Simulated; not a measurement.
# Al2BO6, r2SCAN: a self-consistent calculation at fixed positions

Program: an electronic-structure code (development build), plane waves with its own PAW datasets. The cell is a crystal's, with a point defect. It was generated, and needn't be a real material.

## Input

Lengths are in Å, energies in eV and positions fractional. Keys for the starting density, mixing and convergence are left out.

```yaml
crystal:
  lattice:
    - [4.168896, 0.037325, 0.082226]
    - [-2.052124, 3.785453, -0.01993]
    - [-1.989276, 1.274482, 4.612625]
  atoms:
    - { symbol: Al, position: [0.004279, 0.995322, 0.003162] }
    - { symbol: Al, position: [0.499269, 0.486947, 0.49979] }
    - { symbol: B, position: [0.744359, 0.257404, 0.248444] }
    - { symbol: O, position: [0.942603, 0.752296, 0.750751] }
    - { symbol: O, position: [0.246339, 0.433407, 0.751691] }
    - { symbol: O, position: [0.565399, 0.06229, 0.754184] }
    - { symbol: O, position: [0.059467, 0.254123, 0.246425] }
    - { symbol: O, position: [0.755256, 0.567099, 0.249707] }
    - { symbol: O, position: [0.453358, 0.952664, 0.245848] }
kpoints:
  mp_grid: { grid: [5, 5, 4], shift: [0.5, 0.5, 0.5] }
magnetization:
  spin_polarized: false
scf:
  occupations: { method: cold, width: 0.2459 }
  lower_state_search: "off"
hamiltonian:
  pseudopotentials: { kind: paw }
  xc: r2scan
basis:
  ecutwfc: 500
```

## Result

- Free energy: -4650.7997 eV per cell, -516.7555 eV per atom (its zero depends on the PAW datasets)
- Energy extrapolated to zero smearing: -4650.8105 eV per cell
- Valence electrons: 45
- k-points at the start of the run: 50
- Spin: not polarised

Electrons near each atom are the smooth valence density's integral over a sphere (radii in Å: Al 1.40, B 1.15, O 0.95). The spheres may overlap, only waves up to 11 Å⁻¹ are summed, and the values aren't ionic charges.

| Atom | Electrons |
|---|---|
| Al 1 | 4.12 |
| Al 2 | 3.97 |
| B 3 | 6.23 |
| O 4 | 5.52 |
| O 5 | 5.58 |
| O 6 | 5.56 |
| O 7 | 6.07 |
| O 8 | 6.13 |
| O 9 | 6.07 |

Long-wave Fourier components of the smooth valence density, as its integral over the cell times exp(-iG·r), in electrons:

| h k l | d, Å | Re | Im |
|---|---|---|---|
| 0 0 1 | 4.644 | 0.52 | -2.24 |
| 0 1 0 | 3.659 | 0.13 | -2.03 |
| 1 0 0 | 3.593 | 0.19 | 1.94 |
| 1 -1 -1 | 3.487 | -0.08 | -1.42 |
| 0 1 1 | 3.353 | -2.28 | 0.04 |
| 1 -1 0 | 3.255 | -2.55 | -0.02 |
| 1 0 -1 | 3.204 | -3.04 | -0.23 |
| 1 0 1 | 2.580 | 3.55 | 0.10 |
| 0 1 -1 | 2.555 | 3.33 | -0.16 |
| 1 -1 -2 | 2.478 | 2.98 | -0.08 |
| 0 0 2 | 2.322 | -22.4 | -0.10 |
| 0 1 2 | 2.259 | -0.15 | 1.12 |
| 1 -1 1 | 2.240 | -0.21 | 1.09 |
| 1 1 0 | 2.183 | -10.0 | 0.32 |

This state isn't known to be the ground state.
